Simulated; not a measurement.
# Y2O8In2, a composed functional: a self-consistent calculation at fixed positions

Program: an electronic-structure code (development build), plane waves with its own PAW datasets. The cell is a known structure type with other elements put in, at an estimated volume, with no exact symmetry. It was generated, and needn't be a real material.

## Input

Lengths are in Å, energies in eV and positions fractional. Keys for the starting density, mixing and convergence are left out.

```yaml
crystal:
  lattice:
    - [5.21485706, 0.01655829, 0.00569839]
    - [0.01703595, 5.5133089, 0.06852277]
    - [-0.55967665, 0.06204769, 5.15035691]
  atoms:
    - { symbol: "Y", position: [0.249458, 0.778436, 0.043849] }
    - { symbol: "Y", position: [0.753192, 0.237988, 0.015923] }
    - { symbol: O, position: [0.508601, 0.428059, 0.265475] }
    - { symbol: O, position: [0.004821, 0.427825, 0.727165] }
    - { symbol: O, position: [0.52461, 0.574636, 0.708987] }
    - { symbol: O, position: [0.979717, 0.587391, 0.2557] }
    - { symbol: In, position: [0.239084, 0.27603, 0.474709] }
    - { symbol: In, position: [0.769351, 0.727933, 0.514534] }
    - { symbol: O, position: [0.077384, 0.076212, 0.2398] }
    - { symbol: O, position: [0.437655, 0.074745, 0.74368] }
    - { symbol: O, position: [0.867438, 0.92689, 0.789738] }
    - { symbol: O, position: [0.588751, 0.936784, 0.225924] }
kpoints:
  mp_grid: { grid: [4, 3, 4], shift: [0.0, 0.5, 0.5] }
magnetization:
  spin_polarized: false
scf:
  occupations: { method: fermi_dirac }
  lower_state_search: "off"
hamiltonian:
  pseudopotentials: { kind: paw }
  xc: { exchange: slater, correlation: pbe }
basis:
  ecutwfc: 420
```

## Result

- Free energy: -22585.1484 eV per cell, -1882.0957 eV per atom (its zero depends on the PAW datasets)
- Energy extrapolated to zero smearing: -22584.9002 eV per cell
- Valence electrons: 96
- k-points at the start of the run: 24
- Spin: not polarised

Electrons near each atom are the smooth valence density's integral over a sphere (radii in Å: Y 1.40, O 0.95, In 1.40). The spheres may overlap, only waves up to 11 Å⁻¹ are summed, and the values aren't ionic charges.

| Atom | Electrons |
|---|---|
| Y 1 | 9.11 |
| Y 2 | 9.27 |
| O 3 | 5.54 |
| O 4 | 5.50 |
| O 5 | 5.49 |
| O 6 | 5.60 |
| In 7 | 12.37 |
| In 8 | 12.51 |
| O 9 | 5.77 |
| O 10 | 5.51 |
| O 11 | 5.60 |
| O 12 | 5.62 |

Long-wave Fourier components of the smooth valence density, as its integral over the cell times exp(-iG·r), in electrons:

| h k l | d, Å | Re | Im |
|---|---|---|---|
| 0 1 0 | 5.512 | -0.71 | -0.03 |
| 1 0 0 | 5.185 | 1.04 | 3.99 |
| 0 0 1 | 5.150 | -5.19 | -4.14 |
| 1 0 -1 | 3.867 | 4.49 | 2.69 |
| 0 1 1 | 3.810 | 7.68 | -0.29 |
| 1 1 0 | 3.793 | -10.8 | 0.80 |
| 1 -1 0 | 3.760 | 8.45 | -0.41 |
| 0 1 -1 | 3.717 | 9.38 | 0.73 |
| 1 0 1 | 3.473 | -4.17 | -0.19 |
| 1 -1 -1 | 3.183 | -22.9 | 0.07 |
| 1 1 -1 | 3.148 | 25.3 | 3.95 |
| 1 1 1 | 2.969 | 24.5 | -2.92 |
| 1 -1 1 | 2.909 | -26.2 | 0.91 |
| 0 2 0 | 2.756 | -2.67 | 0.24 |

This state isn't known to be the ground state.
